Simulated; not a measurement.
# Sn3NiSr, r2SCAN with spin-orbit coupling: a self-consistent calculation at fixed positions

Program: an electronic-structure code (development build), plane waves with its own PAW datasets. The cell is strained, with displaced atoms. It was generated, and needn't be a real material.

## Input

Lengths are in Å, energies in eV and positions fractional. Keys for the starting density, mixing and convergence are left out.

```yaml
crystal:
  lattice:
    - [0.006193, 4.803653, 0.051787]
    - [4.771866, 0.006193, -0.13241]
    - [2.540993, 2.345489, -5.553319]
  atoms:
    - { symbol: Sn, position: [0.72793, 0.296813, 0.461345] }
    - { symbol: Sn, position: [0.266018, 0.790102, 0.482928] }
    - { symbol: Sn, position: [0.435004, 0.40531, 0.127527] }
    - { symbol: Ni, position: [0.736175, 0.611551, 0.689525], spin: 2, spin_axis: [0.38841, 0.35853, -0.84888] }
    - { symbol: Sr, position: [0.956297, 0.969396, 0.004305] }
kpoints:
  mp_grid: { grid: [4, 4, 3], shift: [0.5, 0.5, 0.5] }
magnetization:
  noncollinear: true
  spin_orbit: true
scf:
  occupations: { method: fermi_dirac }
hamiltonian:
  pseudopotentials: { kind: paw_fr }
  xc: r2scan
basis:
  ecutwfc: 500
```

## Result

- Free energy: -27481.1088 eV per cell, -5496.2218 eV per atom (its zero depends on the PAW datasets)
- Energy extrapolated to zero smearing: -27481.0708 eV per cell
- Valence electrons: 70
- k-points at the start of the run: 48
- Spin: spinor wavefunctions, with every site's spin moment under 0.01 μB

Electrons near each atom are the smooth valence density's integral over a sphere (radii in Å: Sn 1.40, Ni 1.38, Sr 1.40). The spheres may overlap, only waves up to 11 Å⁻¹ are summed, and the values aren't ionic charges.

| Atom | Electrons |
|---|---|
| Sn 1 | 12.29 |
| Sn 2 | 12.33 |
| Sn 3 | 12.41 |
| Ni 4 | 17.71 |
| Sr 5 | 8.03 |

Long-wave Fourier components of the smooth valence density, as the integral over the cell of the density times exp(-iG·r), in electrons:

| h k l | d, Å | Re | Im |
|---|---|---|---|
| 0 0 1 | 5.506 | -13.3 | 2.74 |
| 0 1 1 | 4.465 | -9.89 | -11.6 |
| 1 0 0 | 4.438 | -7.30 | 13.3 |
| 1 0 1 | 4.368 | -13.7 | -0.67 |
| 0 1 0 | 4.289 | -14.8 | 5.61 |
| 1 1 1 | 3.389 | 9.84 | 2.11 |
| 1 -1 0 | 3.377 | 7.11 | -16.5 |
| 0 1 2 | 2.989 | 15.7 | 8.48 |
| 1 -1 -1 | 2.951 | 14.5 | 1.68 |
| 1 0 -1 | 2.947 | 15.2 | -10.3 |
| 1 1 2 | 2.918 | 24.1 | 12.1 |
| 1 0 2 | 2.886 | 7.68 | -2.03 |
| 1 1 0 | 2.856 | 15.3 | -6.23 |
| 0 1 -1 | 2.833 | 15.7 | -1.07 |

This state isn't known to be the ground state.
